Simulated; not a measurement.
# Tl4Pt2Sr2, r2SCAN: a self-consistent calculation at fixed positions

Program: an electronic-structure code (development build), plane waves with its own PAW datasets. The cell is a known structure type with other elements put in, then strained and with its atoms displaced. It was generated, and needn't be a real material.

## Input

Lengths are in Å, energies in eV and positions fractional. Keys for the starting density, mixing and convergence are left out.

```yaml
crystal:
  lattice:
    - [4.533472, 0.025992, -0.002246]
    - [2.234917, -5.581092, -0.034039]
    - [0.00407, -0.048728, -8.168173]
  atoms:
    - { symbol: Tl, position: [0.134163, 0.720137, 0.453559] }
    - { symbol: Tl, position: [0.804567, 0.318631, 0.953652] }
    - { symbol: Tl, position: [0.84303, 0.255455, 0.532397] }
    - { symbol: Tl, position: [0.162571, 0.718535, 0.062586] }
    - { symbol: Pt, position: [0.302315, 0.414085, 0.74029] }
    - { symbol: Pt, position: [0.674402, 0.588124, 0.249161] }
    - { symbol: Sr, position: [0.449685, 0.113369, 0.257927] }
    - { symbol: Sr, position: [0.561845, 0.866839, 0.767177] }
kpoints:
  mp_grid: { grid: [4, 3, 3], shift: [0.5, 0.0, 0.5] }
magnetization:
  spin_polarized: false
scf:
  occupations: { method: fermi_dirac }
  lower_state_search: "off"
hamiltonian:
  pseudopotentials: { kind: paw }
  xc: r2scan
basis:
  ecutwfc: 500
```

## Result

- Free energy: -78021.9899 eV per cell, -9752.7487 eV per atom (its zero depends on the PAW datasets)
- Energy extrapolated to zero smearing: -78021.9289 eV per cell
- Valence electrons: 108
- k-points at the start of the run: 18
- Spin: not polarised

Electrons near each atom are the smooth valence density's integral over a sphere (radii in Å: Tl 1.40, Pt 1.40, Sr 1.40). The spheres may overlap, only waves up to 11 Å⁻¹ are summed, and the values aren't ionic charges.

| Atom | Electrons |
|---|---|
| Tl 1 | 11.37 |
| Tl 2 | 11.37 |
| Tl 3 | 11.36 |
| Tl 4 | 11.41 |
| Pt 5 | 16.94 |
| Pt 6 | 17.03 |
| Sr 7 | 8.05 |
| Sr 8 | 8.02 |

Long-wave Fourier components of the smooth valence density, as its integral over the cell times exp(-iG·r), in electrons:

| h k l | d, Å | Re | Im |
|---|---|---|---|
| 0 0 1 | 8.168 | -1.09 | -2.21 |
| 0 1 0 | 5.593 | -24.6 | 1.44 |
| 0 1 1 | 4.641 | 14.0 | 1.29 |
| 0 1 -1 | 4.590 | -19.2 | 2.67 |
| 1 0 0 | 4.218 | -3.55 | 1.28 |
| 1 1 0 | 4.185 | 10.9 | 1.23 |
| 0 0 2 | 4.084 | -9.70 | 0.14 |
| 1 0 -1 | 3.753 | -14.8 | 0.86 |
| 1 0 1 | 3.743 | 8.37 | 1.63 |
| 1 1 1 | 3.733 | -14.4 | -5.47 |
| 1 1 -1 | 3.716 | 13.8 | -0.92 |
| 0 1 2 | 3.317 | 8.76 | -0.70 |
| 0 1 -2 | 3.280 | 7.09 | -2.88 |
| 1 0 -2 | 2.939 | 32.3 | 3.56 |

This state isn't known to be the ground state.
